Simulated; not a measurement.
# Se4Sb4I4, a composed functional: a self-consistent calculation at fixed positions

Program: an electronic-structure code (development build), plane waves with its own PAW datasets. The cell is a known structure type with other elements put in, then strained and with its atoms displaced. It was generated, and needn't be a real material.

## Input

Lengths are in Å, energies in eV and positions fractional. Keys for the starting density, mixing and convergence are left out.

```yaml
crystal:
  lattice:
    - [8.498177, 0.056081, 0.008269]
    - [0.066679, 9.904293, 0.273288]
    - [0.003979, 0.11061, 4.24992]
  atoms:
    - { symbol: Se, position: [0.839704, 0.058724, 0.230152] }
    - { symbol: Se, position: [0.151268, 0.947538, 0.733157] }
    - { symbol: Se, position: [0.338711, 0.446585, 0.240294] }
    - { symbol: Se, position: [0.661845, 0.548946, 0.742623] }
    - { symbol: Sb, position: [0.119728, 0.127151, 0.2427] }
    - { symbol: Sb, position: [0.875151, 0.874582, 0.753526] }
    - { symbol: Sb, position: [0.617308, 0.36734, 0.250131] }
    - { symbol: Sb, position: [0.372557, 0.625047, 0.744503] }
    - { symbol: I, position: [0.50283, 0.829098, 0.236103] }
    - { symbol: I, position: [0.492251, 0.169259, 0.743658] }
    - { symbol: I, position: [0.00127, 0.673741, 0.239326] }
    - { symbol: I, position: [0.000979, 0.328479, 0.747872] }
kpoints:
  mp_grid: { grid: [2, 2, 4], shift: [0.0, 0.0, 0.5] }
magnetization:
  spin_polarized: false
scf:
  occupations: { method: fermi_dirac }
  lower_state_search: "off"
hamiltonian:
  pseudopotentials: { kind: paw }
  xc: { exchange: { rpbe: 0.69, b88: 0.31 }, correlation: pbe }
basis:
  ecutwfc: 420
```

## Result

- Free energy: -78000.6953 eV per cell, -6500.0579 eV per atom (its zero depends on the PAW datasets)
- Energy extrapolated to zero smearing: -78000.6949 eV per cell
- Valence electrons: 192
- k-points at the start of the run: 8
- Spin: not polarised

Electrons near each atom are the smooth valence density's integral over a sphere (radii in Å: Se 1.40, Sb 1.40, I 1.40). The spheres may overlap, only waves up to 11 Å⁻¹ are summed, and the values aren't ionic charges.

| Atom | Electrons |
|---|---|
| Se 1 | 15.06 |
| Se 2 | 15.10 |
| Se 3 | 15.08 |
| Se 4 | 15.02 |
| Sb 5 | 13.00 |
| Sb 6 | 12.98 |
| Sb 7 | 12.98 |
| Sb 8 | 12.94 |
| I 9 | 15.08 |
| I 10 | 15.10 |
| I 11 | 15.09 |
| I 12 | 15.10 |

Long-wave Fourier components of the smooth valence density, as its integral over the cell times exp(-iG·r), in electrons:

| h k l | d, Å | Re | Im |
|---|---|---|---|
| 0 1 0 | 9.893 | 0.51 | -1.36 |
| 1 0 0 | 8.498 | 0.94 | -0.50 |
| 1 1 0 | 6.489 | 27.1 | 1.59 |
| 1 -1 0 | 6.404 | 27.5 | 0.40 |
| 0 2 0 | 4.947 | 10.8 | -0.18 |
| 1 2 0 | 4.300 | -4.35 | -0.82 |
| 1 -2 0 | 4.251 | 4.27 | 0.68 |
| 2 0 0 | 4.249 | 31.3 | -0.04 |
| 0 0 1 | 4.245 | 2.09 | 0.10 |
| 0 1 1 | 3.979 | -2.82 | 0.15 |
| 2 1 0 | 3.923 | -11.7 | -0.88 |
| 2 -1 0 | 3.885 | 15.7 | 0.18 |
| 0 1 -1 | 3.828 | 4.39 | 0.58 |
| 1 0 1 | 3.800 | 0.98 | 2.22 |

This state isn't known to be the ground state.
